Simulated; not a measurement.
# Mg2S6Si2, r2SCAN: a self-consistent calculation at fixed positions

Program: an electronic-structure code (development build), plane waves with its own PAW datasets. The cell is a known structure type with other elements put in, at an estimated volume. It was generated, and needn't be a real material.

## Input

Lengths are in Å, energies in eV and positions fractional. Keys for the starting density, mixing and convergence are left out.

```yaml
crystal:
  lattice:
    - [6.09407, 0.0, 0.0]
    - [-3.047035, 5.277623, 0.0]
    - [0.0, -3.518412, 6.405559]
  atoms:
    - { symbol: Mg, position: [0.16788, 0.33576, 0.50364] }
    - { symbol: Mg, position: [0.83212, 0.66424, 0.49636] }
    - { symbol: S, position: [0.41104, 0.15724, 0.24522] }
    - { symbol: S, position: [0.08798, 0.49902, 0.24522] }
    - { symbol: S, position: [0.7462, 0.83418, 0.24522] }
    - { symbol: S, position: [0.58896, 0.84276, 0.75478] }
    - { symbol: S, position: [0.91202, 0.50098, 0.75478] }
    - { symbol: S, position: [0.2538, 0.16582, 0.75478] }
    - { symbol: Si, position: [0.44516, 0.89032, 0.33548] }
    - { symbol: Si, position: [0.55484, 0.10968, 0.66452] }
kpoints:
  mp_grid: { grid: [4, 4, 3], shift: [0.0, 0.0, 0.5] }
magnetization:
  spin_polarized: false
scf:
  occupations: { method: fermi_dirac }
  lower_state_search: "off"
hamiltonian:
  pseudopotentials: { kind: paw }
  xc: r2scan
basis:
  ecutwfc: 500
```

## Result

- Free energy: -10573.5307 eV per cell, -1057.3531 eV per atom (its zero depends on the PAW datasets)
- Energy extrapolated to zero smearing: -10573.4150 eV per cell
- Valence electrons: 64
- k-points at the start of the run: 26
- Spin: not polarised

Electrons near each atom are the smooth valence density's integral over a sphere (radii in Å: Mg 1.40, S 1.32, Si 1.40). The spheres may overlap, only waves up to 11 Å⁻¹ are summed, and the values aren't ionic charges.

| Atom | Electrons |
|---|---|
| Mg 1 | 8.95 |
| Mg 2 | 8.95 |
| S 3 | 5.41 |
| S 4 | 5.41 |
| S 5 | 5.41 |
| S 6 | 5.41 |
| S 7 | 5.41 |
| S 8 | 5.41 |
| Si 9 | 4.33 |
| Si 10 | 4.33 |

Long-wave Fourier components of the smooth valence density, as its integral over the cell times exp(-iG·r), in electrons:

| h k l | d, Å | Re | Im |
|---|---|---|---|
| 0 0 1 | 6.406 | -19.9 | 0.00 |
| 0 1 -1 | 5.089 | 3.54 | 0.00 |
| 1 0 0 | 5.089 | 3.54 | 0.00 |
| 1 -1 0 | 5.089 | 3.54 | 0.00 |
| 0 1 0 | 4.626 | -4.52 | 0.00 |
| 1 0 -1 | 4.626 | -4.52 | 0.00 |
| 1 -1 1 | 4.626 | -4.52 | 0.00 |
| 0 1 -2 | 3.553 | -6.85 | 0.00 |
| 1 0 1 | 3.553 | -6.85 | 0.00 |
| 1 -1 -1 | 3.553 | -6.84 | 0.00 |
| 0 0 2 | 3.203 | -3.99 | 0.00 |
| 1 0 -2 | 3.107 | 8.02 | 0.00 |
| 1 -1 2 | 3.107 | 8.02 | 0.00 |
| 0 1 1 | 3.107 | 8.02 | 0.00 |

This state isn't known to be the ground state.
